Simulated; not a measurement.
# HgSbF6, a composed functional: a self-consistent calculation at fixed positions

Program: an electronic-structure code (development build), plane waves with its own PAW datasets. The cell is a known structure type with other elements put in, at an estimated volume, with no exact symmetry. It was generated, and needn't be a real material.

## Input

Lengths are in Å, energies in eV and positions fractional. Keys for the starting density, mixing and convergence are left out.

```yaml
crystal:
  lattice:
    - [0.03451054, 6.08976462, 0.08717642]
    - [6.18468739, 0.03451054, -0.01463933]
    - [3.12076695, 2.99563198, -4.73116941]
  atoms:
    - { symbol: Hg, position: [0.99631, 0.000824, 0.002351] }
    - { symbol: Sb, position: [0.497772, 0.492546, 0.00633] }
    - { symbol: F, position: [0.238251, 0.249737, 0.000435] }
    - { symbol: F, position: [0.247685, 0.751537, 0.999726] }
    - { symbol: F, position: [0.765209, 0.766286, 0.998604] }
    - { symbol: F, position: [0.759865, 0.249019, 0.993265] }
    - { symbol: F, position: [0.217566, 0.217783, 0.566618] }
    - { symbol: F, position: [0.794396, 0.78453, 0.431615] }
kpoints:
  mp_grid: { grid: [4, 4, 4], shift: [0.5, 0.0, 0.0] }
magnetization:
  spin_polarized: false
scf:
  occupations: { method: fermi_dirac }
  lower_state_search: "off"
hamiltonian:
  pseudopotentials: { kind: paw }
  xc:
    exchange: { pbe: { weight: 1.0, kappa: 0.745, mu: 0.1619 } }
    correlation: lda
basis:
  ecutwfc: 420
```

## Result

- Free energy: -25169.9801 eV per cell, -3146.2475 eV per atom (its zero depends on the PAW datasets)
- Energy extrapolated to zero smearing: -25169.9459 eV per cell
- Valence electrons: 77
- k-points at the start of the run: 32
- Spin: not polarised

Electrons near each atom are the smooth valence density's integral over a sphere (radii in Å: Hg 1.40, Sb 1.40, F 0.96). The spheres may overlap, only waves up to 11 Å⁻¹ are summed, and the values aren't ionic charges.

| Atom | Electrons |
|---|---|
| Hg 1 | 18.72 |
| Sb 2 | 12.54 |
| F 3 | 6.67 |
| F 4 | 6.67 |
| F 5 | 6.68 |
| F 6 | 6.69 |
| F 7 | 6.63 |
| F 8 | 6.64 |

Long-wave Fourier components of the smooth valence density, as its integral over the cell times exp(-iG·r), in electrons:

| h k l | d, Å | Re | Im |
|---|---|---|---|
| 0 1 1 | 5.200 | 8.58 | -0.41 |
| 1 0 0 | 5.198 | 9.56 | 0.08 |
| 0 1 0 | 5.176 | 8.32 | -0.66 |
| 1 0 1 | 5.066 | 8.41 | 0.35 |
| 0 0 1 | 4.766 | 41.1 | -0.42 |
| 1 1 1 | 4.363 | 39.0 | 0.45 |
| 1 -1 0 | 4.314 | 38.7 | 0.47 |
| 1 1 0 | 3.245 | 12.1 | 1.66 |
| 1 -1 -1 | 3.236 | 12.0 | 1.91 |
| 1 1 2 | 3.192 | 11.7 | 0.85 |
| 1 -1 1 | 3.162 | 11.4 | 0.24 |
| 0 2 1 | 3.092 | 10.5 | 0.93 |
| 2 0 1 | 3.044 | 10.3 | 0.00 |
| 1 0 -1 | 2.850 | -1.57 | 0.25 |

This state isn't known to be the ground state.
